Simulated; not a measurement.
# Sr3As3Na3, PBE: a self-consistent calculation at fixed positions

Program: an electronic-structure code (development build), plane waves with its own PAW datasets. The cell is strained, with displaced atoms. It was generated, and needn't be a real material.

## Input

Lengths are in Å, energies in eV and positions fractional. Keys for the starting density, mixing and convergence are left out.

```yaml
crystal:
  lattice:
    - [3.827138, 6.715577, -0.019643]
    - [-3.800238, 6.700046, -0.03877]
    - [0.011201, -0.019751, 4.507601]
  atoms:
    - { symbol: Sr, position: [0.575795, 0.407645, 0.50243] }
    - { symbol: Sr, position: [0.422013, 0.986273, 0.418405] }
    - { symbol: Sr, position: [0.980998, 0.582877, 0.40625] }
    - { symbol: As, position: [0.020295, 0.991048, 0.554695] }
    - { symbol: As, position: [0.33315, 0.369733, 0.982045] }
    - { symbol: As, position: [0.712337, 0.647029, 0.947188] }
    - { symbol: Na, position: [0.274695, 0.728811, 0.022357] }
    - { symbol: Na, position: [0.76047, 0.007344, 0.057395] }
    - { symbol: Na, position: [0.01696, 0.239883, 0.018357] }
kpoints:
  mp_grid: { grid: [3, 3, 4], shift: [0.0, 0.5, 0.5] }
magnetization:
  spin_polarized: false
scf:
  occupations: { method: fermi_dirac }
  lower_state_search: "off"
hamiltonian:
  pseudopotentials: { kind: paw }
  xc: pbe
basis:
  ecutwfc: 420
```

## Result

- Free energy: -29666.6504 eV per cell, -3296.2945 eV per atom (its zero depends on the PAW datasets)
- Energy extrapolated to zero smearing: -29666.6503 eV per cell
- Valence electrons: 102
- k-points at the start of the run: 18
- Spin: not polarised

Electrons near each atom are the smooth valence density's integral over a sphere (radii in Å: Sr 1.40, As 1.40, Na 1.40). The spheres may overlap, only waves up to 11 Å⁻¹ are summed, and the values aren't ionic charges.

| Atom | Electrons |
|---|---|
| Sr 1 | 8.08 |
| Sr 2 | 8.04 |
| Sr 3 | 8.13 |
| As 4 | 14.03 |
| As 5 | 14.14 |
| As 6 | 14.15 |
| Na 7 | 8.47 |
| Na 8 | 8.38 |
| Na 9 | 8.42 |

Long-wave Fourier components of the smooth valence density, as the integral over the cell of the density times exp(-iG·r), in electrons:

| h k l | d, Å | Re | Im |
|---|---|---|---|
| 1 1 0 | 6.708 | 3.56 | 0.95 |
| 1 0 0 | 6.642 | 4.73 | -0.23 |
| 0 1 0 | 6.619 | -2.16 | 1.57 |
| 0 0 1 | 4.507 | 16.8 | -1.75 |
| 2 1 0 | 3.865 | 15.8 | -14.2 |
| 1 2 0 | 3.851 | 21.5 | -3.77 |
| 1 -1 0 | 3.814 | 20.9 | 1.33 |
| 1 1 -1 | 3.756 | -14.1 | -2.31 |
| 0 1 -1 | 3.741 | -14.7 | 1.50 |
| 1 0 1 | 3.730 | -9.45 | 0.85 |
| 1 0 -1 | 3.730 | -6.29 | -0.56 |
| 1 1 1 | 3.726 | -7.34 | 8.26 |
| 0 1 1 | 3.711 | -15.3 | -2.13 |
| 2 2 0 | 3.354 | 3.72 | 6.96 |

This state isn't known to be the ground state.
